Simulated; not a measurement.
# Ni2Na2N2, PBE +U with spin-orbit coupling: a self-consistent calculation at fixed positions

Program: an electronic-structure code (development build), plane waves with its own PAW datasets. The cell is a known structure type with other elements put in, at an estimated volume. It was generated, and needn't be a real material.

## Input

Lengths are in Å, energies in eV and positions fractional. Keys for the starting density, mixing and convergence are left out.

```yaml
crystal:
  lattice:
    - [1.485834, 2.573536, 0.0]
    - [-1.485834, 2.573536, 0.0]
    - [0.0, 0.0, 9.718102]
  atoms:
    - { symbol: Ni, position: [0.0, 0.0, 4.0e-05], spin: 2, spin_axis: [0.0, 0.0, 1.0] }
    - { symbol: Ni, position: [0.0, 0.0, 0.50004], spin: 2, spin_axis: [0.0, 0.0, 1.0] }
    - { symbol: Na, position: [0.3333, 0.3334, 0.2466] }
    - { symbol: Na, position: [0.6666, 0.6667, 0.7466] }
    - { symbol: "N", position: [0.6667, 0.6666, 0.098] }
    - { symbol: "N", position: [0.3334, 0.3333, 0.598] }
kpoints:
  mp_grid: { grid: [7, 7, 2], shift: [0.0, 0.0, 0.5] }
magnetization:
  noncollinear: true
  spin_orbit: true
scf:
  occupations: { method: cold, width: 0.0137 }
hamiltonian:
  pseudopotentials: { kind: paw_fr }
  xc: pbe
  hubbard:
    projectors: all-electron-ortho-atomic
    sites: [{ species: Ni, l: d, u_eff: 4.75 }]
basis:
  ecutwfc: 420
```

## Result

- Free energy: -15414.1572 eV per cell, -2569.0262 eV per atom (its zero depends on the PAW datasets)
- Energy extrapolated to zero smearing: -15414.1572 eV per cell
- Valence electrons: 64
- k-points at the start of the run: 49
- Spin: spinor wavefunctions
- Total spin moment of the cell: about (0.0, 0.0, 0.0) μB

Electrons near each atom are the smooth valence density's integral over a sphere (radii in Å: Ni 1.38, Na 1.40, N 1.02). The spheres may overlap, only waves up to 11 Å⁻¹ are summed, and the values aren't ionic charges. The spin moments are the program's own, under a smooth weight round each atom that overlaps its neighbours', so an atom can show some of a neighbour's spin and they needn't add up to the total.

| Atom | Electrons | Spin moment (x, y, z), μB |
|---|---|---|
| Ni 1 | 17.92 | 0.00, 0.30, -0.02 |
| Ni 2 | 17.92 | 0.00, -0.30, -0.02 |
| Na 3 | 8.64 | 0.00, 0.00, 0.00 |
| Na 4 | 8.64 | 0.00, 0.00, 0.00 |
| N 5 | 4.74 | 0.00, -0.08, 0.00 |
| N 6 | 4.74 | 0.00, 0.08, 0.00 |

Eigenvalues of the Hubbard occupation matrices (spin and orbital together):

- Ni 1 3d: 0.64 0.66 0.81 0.82 0.96 0.96 0.97 0.97 0.97 0.97
- Ni 2 3d: 0.64 0.66 0.81 0.82 0.96 0.96 0.97 0.97 0.97 0.97

Long-wave Fourier components of the smooth valence density, as its integral over the cell times exp(-iG·r), in electrons:

| h k l | d, Å | Re | Im |
|---|---|---|---|
| 0 0 2 | 4.859 | 19.3 | -8.95 |
| 0 1 0 | 2.574 | 15.9 | 0.00 |
| 1 0 0 | 2.574 | 15.9 | 0.00 |
| 1 1 0 | 2.574 | 15.9 | 0.00 |
| 0 1 1 | 2.488 | -7.73 | 3.72 |
| 0 1 -1 | 2.488 | 7.72 | 3.71 |
| 1 0 1 | 2.488 | -7.72 | 3.71 |
| 1 0 -1 | 2.488 | 7.73 | 3.72 |
| 1 1 1 | 2.488 | 7.73 | -3.72 |
| 1 1 -1 | 2.488 | -7.73 | -3.72 |
| 0 0 4 | 2.429 | 31.8 | -2.18 |
| 0 1 2 | 2.274 | 28.2 | 2.52 |
| 0 1 -2 | 2.274 | 28.2 | -2.52 |
| 1 0 2 | 2.274 | 28.2 | 2.52 |

This state isn't known to be the ground state.
